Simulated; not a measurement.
# F12Sb2Ba, r2SCAN: a self-consistent calculation at fixed positions

Program: an electronic-structure code (development build), plane waves with its own PAW datasets. The cell matches entry 1536716 of the Crystallography Open Database, at 0.986 times its volume per atom. It carries a charge of -2 e.

## Input

Lengths are in Å, energies in eV and positions fractional. Keys for the starting density, mixing and convergence are left out.

```yaml
crystal:
  lattice:
    - [4.862161, 0.0, 0.0]
    - [-2.253425, 4.51967, 0.0]
    - [-1.527943, -3.196545, 7.821659]
  atoms:
    - { symbol: F, position: [0.297, 0.864, 0.515] }
    - { symbol: Sb, position: [0.898, 0.617, 0.395] }
    - { symbol: Sb, position: [0.578, 0.264, 0.896] }
    - { symbol: F, position: [0.18, 0.017, 0.771] }
    - { symbol: F, position: [0.797, 0.852, 0.515] }
    - { symbol: F, position: [0.477, 0.5, 0.021] }
    - { symbol: F, position: [0.633, 0.482, 0.771] }
    - { symbol: F, position: [0.679, 0.029, 0.771] }
    - { symbol: F, position: [0.999, 0.382, 0.27] }
    - { symbol: F, position: [0.501, 0.37, 0.27] }
    - { symbol: F, position: [0.522, 0.047, 0.021] }
    - { symbol: F, position: [0.953, 0.835, 0.27] }
    - { symbol: F, position: [0.975, 0.511, 0.021] }
    - { symbol: Ba, position: [0.0, 0.0, 0.0] }
    - { symbol: F, position: [0.843, 0.4, 0.515] }
kpoints:
  mp_grid: { grid: [5, 4, 3], shift: [0.5, 0.5, 0.5] }
magnetization:
  spin_polarized: false
scf:
  occupations: { method: gaussian, width: 0.1037 }
  lower_state_search: "off"
hamiltonian:
  pseudopotentials: { kind: paw }
  xc: r2scan
total_charge: -2
basis:
  ecutwfc: 500
```

## Result

- Free energy: -28643.4268 eV per cell, -1909.5618 eV per atom (its zero depends on the PAW datasets)
- Energy extrapolated to zero smearing: -28643.4159 eV per cell
- Valence electrons: 126
- k-points at the start of the run: 30
- Spin: not polarised

Electrons near each atom are the smooth valence density's integral over a sphere (radii in Å: F 0.96, Sb 1.40, Ba 1.40). The spheres may overlap, only waves up to 11 Å⁻¹ are summed, and the values aren't ionic charges.

| Atom | Electrons |
|---|---|
| F 1 | 7.00 |
| Sb 2 | 18.34 |
| Sb 3 | 18.21 |
| F 4 | 7.04 |
| F 5 | 7.02 |
| F 6 | 7.03 |
| F 7 | 7.01 |
| F 8 | 7.03 |
| F 9 | 7.02 |
| F 10 | 7.02 |
| F 11 | 7.06 |
| F 12 | 7.01 |
| F 13 | 7.04 |
| Ba 14 | 7.88 |
| F 15 | 7.02 |

Long-wave Fourier components of the smooth valence density, as the integral over the cell of the density times exp(-iG·r), in electrons:

| h k l | d, Å | Re | Im |
|---|---|---|---|
| 0 0 1 | 7.822 | 8.24 | -0.76 |
| 0 1 -1 | 4.456 | -5.77 | -39.2 |
| 1 0 -1 | 4.268 | -17.6 | 15.0 |
| 1 -1 0 | 4.208 | -5.10 | -34.3 |
| 0 1 0 | 4.184 | -6.71 | -4.67 |
| 1 0 0 | 4.098 | 3.61 | 23.7 |
| 0 0 2 | 3.911 | 10.7 | 21.3 |
| 1 -1 1 | 3.761 | 3.14 | -0.58 |
| 1 -1 -1 | 3.653 | 2.49 | 3.33 |
| 0 1 -2 | 3.621 | -6.21 | 15.5 |
| 1 0 -2 | 3.472 | 10.5 | 1.96 |
| 0 1 1 | 3.217 | 9.57 | -3.58 |
| 1 0 1 | 3.213 | -20.1 | -22.0 |
| 1 -1 2 | 2.916 | 3.24 | -0.36 |

This state isn't known to be the ground state.
